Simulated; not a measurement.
# Sn4Re2O10, PBE: a self-consistent calculation at fixed positions

Program: an electronic-structure code (development build), plane waves with its own PAW datasets. The cell is a known structure type with other elements put in, then strained and with its atoms displaced. It was generated, and needn't be a real material.

## Input

Lengths are in Å, energies in eV and positions fractional. Keys for the starting density, mixing and convergence are left out.

```yaml
crystal:
  lattice:
    - [-0.04091, 5.002936, 0.10012]
    - [6.539455, -2.553497, -0.041743]
    - [3.134749, -0.177486, -7.495139]
  atoms:
    - { symbol: Sn, position: [0.215214, 0.270641, 0.178898] }
    - { symbol: Sn, position: [0.935662, 0.717704, 0.346475] }
    - { symbol: Sn, position: [0.812176, 0.720596, 0.812771] }
    - { symbol: Sn, position: [0.089655, 0.286164, 0.672925] }
    - { symbol: Re, position: [0.513241, 0.992002, 0.500868] }
    - { symbol: Re, position: [0.510282, 0.987327, 0.008199] }
    - { symbol: O, position: [0.899368, 0.992953, 0.25614] }
    - { symbol: O, position: [0.096976, 0.991674, 0.763126] }
    - { symbol: O, position: [0.402081, 0.25407, 0.3354] }
    - { symbol: O, position: [0.156323, 0.730333, 0.164335] }
    - { symbol: O, position: [0.590478, 0.732672, 0.656724] }
    - { symbol: O, position: [0.866923, 0.261132, 0.847072] }
    - { symbol: O, position: [0.383784, 0.265216, 0.019025] }
    - { symbol: O, position: [0.14603, 0.74354, 0.489407] }
    - { symbol: O, position: [0.580346, 0.754472, 0.980292] }
    - { symbol: O, position: [0.852395, 0.253891, 0.522462] }
kpoints:
  mp_grid: { grid: [4, 3, 3], shift: [0.5, 0.0, 0.0] }
magnetization:
  spin_polarized: false
scf:
  occupations: { method: fermi_dirac }
  lower_state_search: "off"
hamiltonian:
  pseudopotentials: { kind: paw }
  xc: pbe
basis:
  ecutwfc: 420
```

## Result

- Free energy: -51475.3516 eV per cell, -3217.2095 eV per atom (its zero depends on the PAW datasets)
- Energy extrapolated to zero smearing: -51475.0478 eV per cell
- Valence electrons: 146
- k-points at the start of the run: 18
- Spin: not polarised

Electrons near each atom are the smooth valence density's integral over a sphere (radii in Å: Sn 1.40, Re 1.40, O 0.95). The spheres may overlap, only waves up to 11 Å⁻¹ are summed, and the values aren't ionic charges.

| Atom | Electrons |
|---|---|
| Sn 1 | 15.07 |
| Sn 2 | 14.29 |
| Sn 3 | 13.75 |
| Sn 4 | 13.80 |
| Re 5 | 13.56 |
| Re 6 | 13.46 |
| O 7 | 5.82 |
| O 8 | 5.83 |
| O 9 | 6.11 |
| O 10 | 5.74 |
| O 11 | 5.97 |
| O 12 | 5.79 |
| O 13 | 5.97 |
| O 14 | 6.12 |
| O 15 | 5.74 |
| O 16 | 5.89 |

Long-wave Fourier components of the smooth valence density, as its integral over the cell times exp(-iG·r), in electrons:

| h k l | d, Å | Re | Im |
|---|---|---|---|
| 0 0 1 | 7.495 | -2.38 | 0.54 |
| 0 1 0 | 6.017 | 24.8 | 2.02 |
| 0 1 1 | 5.937 | -0.71 | -3.67 |
| 1 0 0 | 4.618 | 6.91 | -1.95 |
| 1 -1 0 | 4.616 | 6.24 | 2.04 |
| 1 -1 -1 | 4.301 | 27.0 | 0.85 |
| 1 0 1 | 4.141 | -29.5 | 0.68 |
| 0 1 -1 | 4.001 | 2.43 | -0.34 |
| 0 1 2 | 3.930 | -3.21 | 2.56 |
| 1 0 -1 | 3.751 | 3.42 | -4.30 |
| 0 0 2 | 3.747 | -0.71 | 0.01 |
| 1 -1 1 | 3.641 | -3.74 | 2.60 |
| 1 -2 -1 | 3.292 | -20.0 | 6.39 |
| 0 2 1 | 3.259 | -0.24 | 1.30 |

This state isn't known to be the ground state.
